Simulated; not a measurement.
# NdCu, PBE: a self-consistent calculation at fixed positions

Program: an electronic-structure code (development build), plane waves with its own PAW datasets. The cell is a known structure type with other elements put in, at an estimated volume. It was generated, and needn't be a real material.

## Input

Lengths are in Å, energies in eV and positions fractional. Keys for the starting density, mixing and convergence are left out.

```yaml
crystal:
  lattice:
    - [3.682114, 0.0, 0.0]
    - [0.0, 3.682114, 0.0]
    - [0.0, 0.0, 3.682114]
  atoms:
    - { symbol: Nd, position: [0.0, 0.0, 0.0] }
    - { symbol: Cu, position: [0.5, 0.5, 0.5] }
kpoints:
  mp_grid: { grid: [5, 5, 5], shift: [0.5, 0.5, 0.5] }
magnetization:
  spin_polarized: false
scf:
  occupations: { method: methfessel_paxton, width: 0.0612 }
  lower_state_search: "off"
hamiltonian:
  pseudopotentials: { kind: paw }
  xc: pbe
basis:
  ecutwfc: 420
```

## Result

- Free energy: -13954.2966 eV per cell, -6977.1483 eV per atom (its zero depends on the PAW datasets)
- Energy extrapolated to zero smearing: -13954.2930 eV per cell
- Valence electrons: 33
- k-points at the start of the run: 10
- Spin: not polarised

Electrons near each atom are the smooth valence density's integral over a sphere (radii in Å: Nd 1.40, Cu 1.40). The spheres may overlap, only waves up to 11 Å⁻¹ are summed, and the values aren't ionic charges.

| Atom | Electrons |
|---|---|
| Nd 1 | 11.45 |
| Cu 2 | 18.35 |

Long-wave Fourier components of the smooth valence density, as the integral over the cell of the density times exp(-iG·r), in electrons:

| h k l | d, Å | Re | Im |
|---|---|---|---|
| 0 0 1 | 3.682 | -7.70 | 0.00 |
| 0 1 0 | 3.682 | -7.70 | 0.00 |
| 1 0 0 | 3.682 | -7.70 | 0.00 |
| 0 1 1 | 2.604 | 18.9 | 0.00 |
| 0 1 -1 | 2.604 | 18.9 | 0.00 |
| 1 0 1 | 2.604 | 18.9 | 0.00 |
| 1 0 -1 | 2.604 | 18.9 | 0.00 |
| 1 1 0 | 2.604 | 18.9 | 0.00 |
| 1 -1 0 | 2.604 | 18.9 | 0.00 |
| 1 1 1 | 2.126 | -8.04 | 0.00 |
| 1 1 -1 | 2.126 | -8.04 | 0.00 |
| 1 -1 1 | 2.126 | -8.04 | 0.00 |
| 1 -1 -1 | 2.126 | -8.04 | 0.00 |
| 0 0 2 | 1.841 | 13.1 | 0.00 |

A later search on this cell and these settings reached a state 16 meV per atom lower, so the state above isn't the ground state. Spin polarisation was switched off, and a magnetic state may lie much lower.
